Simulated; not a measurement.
# IS2Br2, a composed functional: a self-consistent calculation at fixed positions

Program: an electronic-structure code (development build), plane waves with its own PAW datasets. The cell is a known structure type with other elements put in, then strained and with its atoms displaced. It was generated, and needn't be a real material.

## Input

Lengths are in Å, energies in eV and positions fractional. Keys for the starting density, mixing and convergence are left out.

```yaml
crystal:
  lattice:
    - [4.551115, 4.680192, 0.049132]
    - [4.840271, -4.969348, -0.178279]
    - [0.062383, -0.109849, -4.801109]
  atoms:
    - { symbol: I, position: [0.999102, 0.997047, 0.997319] }
    - { symbol: S, position: [0.238021, 0.755635, 0.985758] }
    - { symbol: S, position: [0.748451, 0.247124, 0.007112] }
    - { symbol: Br, position: [0.230134, 0.240194, 0.477675] }
    - { symbol: Br, position: [0.775823, 0.761565, 0.524416] }
kpoints:
  mp_grid: { grid: [3, 3, 4], shift: [0.5, 0.0, 0.0] }
magnetization:
  spin_polarized: false
scf:
  occupations: { method: cold, width: 0.1503 }
  lower_state_search: "off"
hamiltonian:
  pseudopotentials: { kind: paw }
  xc: { exchange: { pbe: 0.69, rpw86: 0.31 }, correlation: lyp }
basis:
  ecutwfc: 420
```

## Result

- Free energy: -14923.7261 eV per cell, -2984.7452 eV per atom (its zero depends on the PAW datasets)
- Energy extrapolated to zero smearing: -14923.7339 eV per cell
- Valence electrons: 43
- k-points at the start of the run: 19
- Spin: not polarised

Electrons near each atom are the smooth valence density's integral over a sphere (radii in Å: I 1.40, S 1.32, Br 1.40). The spheres may overlap, only waves up to 11 Å⁻¹ are summed, and the values aren't ionic charges.

| Atom | Electrons |
|---|---|
| I 1 | 14.88 |
| S 2 | 5.05 |
| S 3 | 4.97 |
| Br 4 | 5.84 |
| Br 5 | 5.85 |

Long-wave Fourier components of the smooth valence density, as its integral over the cell times exp(-iG·r), in electrons:

| h k l | d, Å | Re | Im |
|---|---|---|---|
| 0 1 0 | 6.928 | 16.0 | 0.26 |
| 1 0 0 | 6.525 | 16.6 | 0.07 |
| 1 -1 0 | 4.814 | 14.4 | -0.74 |
| 0 0 1 | 4.796 | 11.8 | 0.47 |
| 1 1 0 | 4.688 | 11.9 | 0.83 |
| 0 1 1 | 4.040 | 10.1 | 0.44 |
| 1 0 -1 | 3.890 | 11.8 | -0.14 |
| 0 1 -1 | 3.853 | 13.2 | -0.01 |
| 1 0 1 | 3.840 | 10.2 | 0.37 |
| 1 -1 -1 | 3.477 | -2.37 | -0.48 |
| 0 2 0 | 3.464 | -2.24 | 0.61 |
| 1 1 1 | 3.395 | 23.4 | 0.58 |
| 1 -1 1 | 3.324 | -1.58 | -0.27 |
| 1 1 -1 | 3.312 | 23.3 | 0.03 |

This state isn't known to be the ground state.
